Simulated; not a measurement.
# NSnC2H5, a composed functional: a self-consistent calculation at fixed positions

Program: an electronic-structure code (development build), plane waves with its own PAW datasets. The system is an isolated atom, molecule or cluster in a periodic box.

## Input

Lengths are in Å, energies in eV and positions fractional. Keys for the starting density, mixing and convergence are left out.

```yaml
crystal:
  lattice:
    - [14.860844, 0.0, 0.0]
    - [0.0, 15.621701, 0.0]
    - [0.0, 0.0, 16.371732]
  atoms:
    - { symbol: "N", position: [0.582410757, 0.587036195, 0.414051344] }
    - { symbol: Sn, position: [0.557068221, 0.466950777, 0.462934917] }
    - { symbol: C, position: [0.480532873, 0.45344534, 0.55404453] }
    - { symbol: C, position: [0.420541258, 0.447295619, 0.61541482] }
    - { symbol: H, position: [0.558423149, 0.585592149, 0.359307596] }
    - { symbol: H, position: [0.547611711, 0.623441287, 0.45227444] }
    - { symbol: H, position: [0.604161941, 0.376558713, 0.41914017] }
    - { symbol: H, position: [0.402951918, 0.386350514, 0.629928188] }
    - { symbol: H, position: [0.395838059, 0.498848868, 0.640692404] }
kpoints:
  mp_grid: { grid: [1, 1, 1], shift: [0.0, 0.0, 0.0] }
magnetization:
  spin_polarized: false
scf:
  occupations: { method: fermi_dirac }
  lower_state_search: "off"
hamiltonian:
  pseudopotentials: { kind: paw }
  xc:
    exchange: { pbe: { weight: 1.0, kappa: 0.817, mu: 0.206 } }
    correlation: { pbe: { weight: 1.0, beta: 0.0441 } }
basis:
  ecutwfc: 420
```

## Result

- Free energy: -6984.2712 eV per cell, -776.0301 eV per atom (its zero depends on the PAW datasets)
- Energy extrapolated to zero smearing: -6984.1950 eV per cell
- Valence electrons: 32
- k-points at the start of the run: 1
- Spin: not polarised

Electrons near each atom are the smooth valence density's integral over a sphere (radii in Å: N 1.02, Sn 1.40, C 1.06, H 0.66). The spheres may overlap, only waves up to 11 Å⁻¹ are summed, and the values aren't ionic charges.

| Atom | Electrons |
|---|---|
| N 1 | 5.31 |
| Sn 2 | 12.66 |
| C 3 | 4.18 |
| C 4 | 4.71 |
| H 5 | 1.06 |
| H 6 | 1.01 |
| H 7 | 0.62 |
| H 8 | 0.96 |
| H 9 | 1.02 |

Long-wave Fourier components of the smooth valence density, as its integral over the cell times exp(-iG·r), in electrons:

| h k l | d, Å | Re | Im |
|---|---|---|---|
| 0 0 1 | 16.372 | -27.9 | -1.75 |
| 0 1 0 | 15.622 | -29.0 | -2.82 |
| 1 0 0 | 14.861 | -28.5 | 4.96 |
| 0 1 1 | 11.302 | 28.0 | 3.89 |
| 0 1 -1 | 11.302 | 22.8 | 1.26 |
| 1 0 1 | 11.004 | 30.2 | -3.45 |
| 1 0 -1 | 11.004 | 19.8 | -6.63 |
| 1 1 0 | 10.767 | 24.5 | -1.77 |
| 1 -1 0 | 10.767 | 27.3 | -6.92 |
| 1 1 1 | 8.996 | -28.7 | 0.62 |
| 1 1 -1 | 8.996 | -15.0 | 3.55 |
| 1 -1 1 | 8.996 | -26.1 | 5.86 |
| 1 -1 -1 | 8.996 | -21.4 | 7.79 |
| 0 0 2 | 8.186 | 17.9 | 4.20 |

This state isn't known to be the ground state.
